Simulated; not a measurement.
# Bi2Pr2Te2, PBE: a self-consistent calculation at fixed positions

Program: an electronic-structure code (development build), plane waves with its own PAW datasets. The cell is a known structure type with other elements put in, then strained and with its atoms displaced. It was generated, and needn't be a real material.

## Input

Lengths are in Å, energies in eV and positions fractional. Keys for the starting density, mixing and convergence are left out.

```yaml
crystal:
  lattice:
    - [4.416793, -0.07779, -0.061439]
    - [-0.07779, 4.271249, 0.076496]
    - [-0.129996, 0.161854, 9.457427]
  atoms:
    - { symbol: Bi, position: [0.999728, 0.005412, 0.990583] }
    - { symbol: Bi, position: [0.510719, 0.541552, 0.990314] }
    - { symbol: Pr, position: [0.025565, 0.491605, 0.29409] }
    - { symbol: Pr, position: [0.534903, 0.11188, 0.701312] }
    - { symbol: Te, position: [0.996243, 0.580932, 0.569229] }
    - { symbol: Te, position: [0.543238, 0.045174, 0.374943] }
kpoints:
  mp_grid: { grid: [4, 4, 2], shift: [0.5, 0.0, 0.5] }
magnetization:
  spin_polarized: true
scf:
  occupations: { method: cold, width: 0.2021 }
hamiltonian:
  pseudopotentials: { kind: paw }
  xc: pbe
basis:
  ecutwfc: 420
```

## Result

- Free energy: -52626.6977 eV per cell, -8771.1163 eV per atom (its zero depends on the PAW datasets)
- Energy extrapolated to zero smearing: -52626.6871 eV per cell
- Valence electrons: 88
- k-points at the start of the run: 16
- Spin: collinear
- Total spin moment of the cell: about 3.9 μB

Electrons near each atom are the smooth valence density's integral over a sphere (radii in Å: Bi 1.40, Pr 1.40, Te 1.40). The spheres may overlap, only waves up to 11 Å⁻¹ are summed, and the values aren't ionic charges. The spin moments are the program's own, from other spheres that don't overlap.

| Atom | Electrons | Spin moment, μB |
|---|---|---|
| Bi 1 | 12.95 | -0.03 |
| Bi 2 | 12.96 | -0.03 |
| Pr 3 | 10.58 | 1.91 |
| Pr 4 | 10.42 | 2.13 |
| Te 5 | 14.34 | -0.06 |
| Te 6 | 14.28 | -0.07 |

Long-wave Fourier components of the smooth valence density, as its integral over the cell times exp(-iG·r), in electrons:

| h k l | d, Å | Re | Im |
|---|---|---|---|
| 0 0 1 | 9.450 | -3.24 | -2.75 |
| 0 0 2 | 4.725 | 15.7 | 5.29 |
| 1 0 0 | 4.413 | 0.58 | 4.82 |
| 0 1 0 | 4.267 | -0.58 | -0.92 |
| 1 0 -1 | 4.040 | -1.67 | -0.08 |
| 1 0 1 | 3.958 | -3.18 | -3.64 |
| 0 1 1 | 3.940 | 1.54 | 1.93 |
| 0 1 -1 | 3.840 | 2.48 | 0.31 |
| 1 0 -2 | 3.269 | 7.60 | 11.2 |
| 0 1 2 | 3.222 | 0.20 | 18.9 |
| 1 0 2 | 3.183 | 4.89 | -10.1 |
| 0 0 3 | 3.150 | 29.7 | 5.88 |
| 1 -1 0 | 3.123 | -12.9 | -4.71 |
| 0 1 -2 | 3.114 | -8.00 | -1.83 |

This state isn't known to be the ground state. An open f shell has many self-consistent states, and a run often ends in a higher one.
